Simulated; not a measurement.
# Ta2O5, r2SCAN: a self-consistent calculation at fixed positions

Program: an electronic-structure code (development build), plane waves with its own PAW datasets. The cell is strained, with displaced atoms. It was generated, and needn't be a real material.

## Input

Lengths are in Å, energies in eV and positions fractional. Keys for the starting density, mixing and convergence are left out.

```yaml
crystal:
  lattice:
    - [2.66345829, 2.43967815, -0.04070052]
    - [2.66401987, -2.4403026, 0.0466771]
    - [1.85764544, 0.10317777, -5.78252021]
  atoms:
    - { symbol: Ta, position: [0.21406444, 0.23572156, 0.7217803] }
    - { symbol: Ta, position: [0.77213019, 0.79292499, 0.27353649] }
    - { symbol: O, position: [0.36079266, 0.02167783, 0.06728828] }
    - { symbol: O, position: [0.97159916, 0.654489, 0.92907243] }
    - { symbol: O, position: [0.76094928, 0.39079926, 0.68248348] }
    - { symbol: O, position: [0.59543646, 0.23016223, 0.31708001] }
    - { symbol: O, position: [0.19651366, 0.79925661, 0.49332726] }
kpoints:
  mp_grid: { grid: [5, 5, 3], shift: [0.5, 0.5, 0.5] }
magnetization:
  spin_polarized: false
scf:
  occupations: { method: methfessel_paxton, width: 0.073 }
  lower_state_search: "off"
hamiltonian:
  pseudopotentials: { kind: paw }
  xc: r2scan
basis:
  ecutwfc: 500
```

## Result

- Free energy: -22733.1804 eV per cell, -3247.5972 eV per atom (its zero depends on the PAW datasets)
- Energy extrapolated to zero smearing: -22733.1804 eV per cell
- Valence electrons: 56
- k-points at the start of the run: 38
- Spin: not polarised

Electrons near each atom are the smooth valence density's integral over a sphere (radii in Å: Ta 1.40, O 0.95). The spheres may overlap, only waves up to 11 Å⁻¹ are summed, and the values aren't ionic charges.

| Atom | Electrons |
|---|---|
| Ta 1 | 11.58 |
| Ta 2 | 11.74 |
| O 3 | 5.67 |
| O 4 | 5.69 |
| O 5 | 5.97 |
| O 6 | 5.99 |
| O 7 | 5.78 |

Long-wave Fourier components of the smooth valence density, as its integral over the cell times exp(-iG·r), in electrons:

| h k l | d, Å | Re | Im |
|---|---|---|---|
| 0 0 1 | 5.782 | -3.17 | -0.17 |
| 0 1 0 | 3.536 | 3.07 | -0.12 |
| 1 0 0 | 3.497 | 2.27 | 0.23 |
| 1 0 1 | 3.364 | 10.7 | 6.79 |
| 0 1 1 | 3.303 | 11.5 | -6.48 |
| 0 0 2 | 2.891 | -7.31 | 0.14 |
| 0 1 -1 | 2.793 | -7.21 | 9.20 |
| 1 0 -1 | 2.721 | -6.76 | -7.75 |
| 1 1 1 | 2.638 | -1.87 | 0.01 |
| 1 0 2 | 2.542 | -2.32 | -7.69 |
| 1 1 0 | 2.537 | -7.19 | 1.03 |
| 0 1 2 | 2.476 | -3.16 | 8.22 |
| 1 -1 0 | 2.439 | -2.18 | -13.4 |
| 1 1 2 | 2.283 | -3.78 | -0.24 |

This state isn't known to be the ground state.
